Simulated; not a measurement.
# Tl, PBE: a self-consistent calculation at fixed positions

Program: an electronic-structure code (development build), plane waves with its own PAW datasets. The cell is a known structure type with other elements put in, then strained and with its atoms displaced. It was generated, and needn't be a real material.

## Input

Lengths are in Å, energies in eV and positions fractional. Keys for the starting density, mixing and convergence are left out.

```yaml
crystal:
  lattice:
    - [-2.353549, 2.364824, 2.444999]
    - [2.338992, -2.289423, 2.355042]
    - [2.499777, 2.435651, -2.369598]
  atoms:
    - { symbol: Tl, position: [0.989702, 0.987545, 0.970799] }
kpoints:
  mp_grid: { grid: [5, 5, 5], shift: [0.0, 0.5, 0.5] }
magnetization:
  spin_polarized: false
scf:
  occupations: { method: fermi_dirac }
  lower_state_search: "off"
hamiltonian:
  pseudopotentials: { kind: paw }
  xc: pbe
basis:
  ecutwfc: 420
```

## Result

- Free energy: -11443.6995 eV per cell, -11443.6995 eV per atom (its zero depends on the PAW datasets)
- Energy extrapolated to zero smearing: -11443.6806 eV per cell
- Valence electrons: 13
- k-points at the start of the run: 63
- Spin: not polarised

Electrons near each atom are the smooth valence density's integral over a sphere (radii in Å: Tl 1.40). The spheres may overlap, only waves up to 11 Å⁻¹ are summed, and the values aren't ionic charges.

| Atom | Electrons |
|---|---|
| Tl 1 | 11.11 |

Long-wave Fourier components of the smooth valence density, as its integral over the cell times exp(-iG·r), in electrons:

| h k l | d, Å | Re | Im |
|---|---|---|---|
| 0 0 1 | 3.511 | 7.85 | 1.46 |
| 1 0 0 | 3.446 | 7.84 | 0.51 |
| 1 0 -1 | 3.417 | 7.74 | -0.92 |
| 0 1 0 | 3.392 | 7.72 | 0.61 |
| 0 1 -1 | 3.338 | 7.59 | -0.80 |
| 1 -1 0 | 3.304 | 7.56 | -0.10 |
| 1 -1 -1 | 2.416 | 5.18 | -1.03 |
| 1 1 -1 | 2.399 | 5.22 | -0.21 |
| 1 -1 1 | 2.396 | 5.14 | 0.88 |
| 1 0 1 | 2.020 | 3.81 | 0.96 |
| 0 1 1 | 2.015 | 3.77 | 1.01 |
| 1 0 -2 | 2.003 | 3.69 | -1.15 |
| 1 1 0 | 1.997 | 3.80 | 0.55 |
| 0 1 -2 | 1.981 | 3.62 | -1.08 |

This state isn't known to be the ground state.
